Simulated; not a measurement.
# La2Co2F3Se2, HSE06: a self-consistent calculation at fixed positions

Program: an electronic-structure code (development build), plane waves with its own PAW datasets. The cell is a known structure type with other elements put in, then strained and with its atoms displaced. It was generated, and needn't be a real material.

## Input

Lengths are in Å, energies in eV and positions fractional. Keys for the starting density, mixing and convergence are left out.

```yaml
crystal:
  lattice:
    - [-0.020912, 4.124743, -0.00816]
    - [4.10874, -0.020912, 0.002629]
    - [2.037964, 2.070385, -9.363651]
  atoms:
    - { symbol: La, position: [0.676278, 0.736136, 0.624186] }
    - { symbol: La, position: [0.340788, 0.343601, 0.355062] }
    - { symbol: Co, position: [0.000996, 0.505565, 0.002308] }
    - { symbol: Co, position: [0.532452, 0.998424, 0.020982] }
    - { symbol: F, position: [0.279798, 0.74936, 0.504759] }
    - { symbol: F, position: [0.768646, 0.285984, 0.480608] }
    - { symbol: F, position: [0.496601, 0.508207, 0.995016] }
    - { symbol: Se, position: [0.116822, 0.097962, 0.800066] }
    - { symbol: Se, position: [0.972222, 0.890363, 0.205132] }
kpoints:
  mp_grid: { grid: [3, 3, 1], shift: [0, 0, 0] }
magnetization:
  spin_polarized: false
scf:
  occupations: { method: fermi_dirac, width: 0.0314 }
hamiltonian:
  pseudopotentials: { kind: paw }
  xc: hse06
basis:
  ecutwfc: 420
```

## Result

The hybrid ran on the mesh above. Its free energy and density were then corrected to a 5×5×2 mesh, by adding the change that a PBE run showed between the two meshes.

- Free energy: -36128.4130 eV per cell, -4014.2681 eV per atom (its zero depends on the PAW datasets)
- Valence electrons: 109
- k-points at the start of the run: 5
- Spin: not polarised

Electrons near each atom are the smooth valence density's integral over a sphere (radii in Å: La 1.40, Co 1.39, F 0.96, Se 1.40). The spheres may overlap, only waves up to 11 Å⁻¹ are summed, and the values aren't ionic charges.

| Atom | Electrons |
|---|---|
| La 1 | 8.18 |
| La 2 | 8.20 |
| Co 3 | 16.32 |
| Co 4 | 16.34 |
| F 5 | 6.82 |
| F 6 | 6.82 |
| F 7 | 6.77 |
| Se 8 | 15.01 |
| Se 9 | 15.09 |

Long-wave Fourier components of the smooth valence density, as its integral over the cell times exp(-iG·r), in electrons:

| h k l | d, Å | Re | Im |
|---|---|---|---|
| 0 0 1 | 9.361 | 22.2 | -3.79 |
| 0 0 2 | 4.680 | 23.6 | -2.22 |
| 1 0 1 | 4.031 | 9.09 | -1.20 |
| 1 0 0 | 4.025 | 10.2 | -3.37 |
| 0 1 0 | 4.014 | 9.22 | 2.80 |
| 0 1 1 | 4.012 | 9.62 | 0.58 |
| 1 0 2 | 3.447 | -8.61 | 9.59 |
| 1 0 -1 | 3.435 | -0.24 | 1.08 |
| 0 1 -1 | 3.434 | -3.35 | -0.93 |
| 0 1 2 | 3.430 | -3.83 | -3.79 |
| 0 0 3 | 3.120 | 8.95 | -4.25 |
| 1 -1 0 | 2.926 | -2.85 | -1.94 |
| 1 1 1 | 2.896 | -1.87 | -0.14 |
| 1 -1 1 | 2.795 | -11.7 | 2.48 |

This state isn't known to be the ground state.
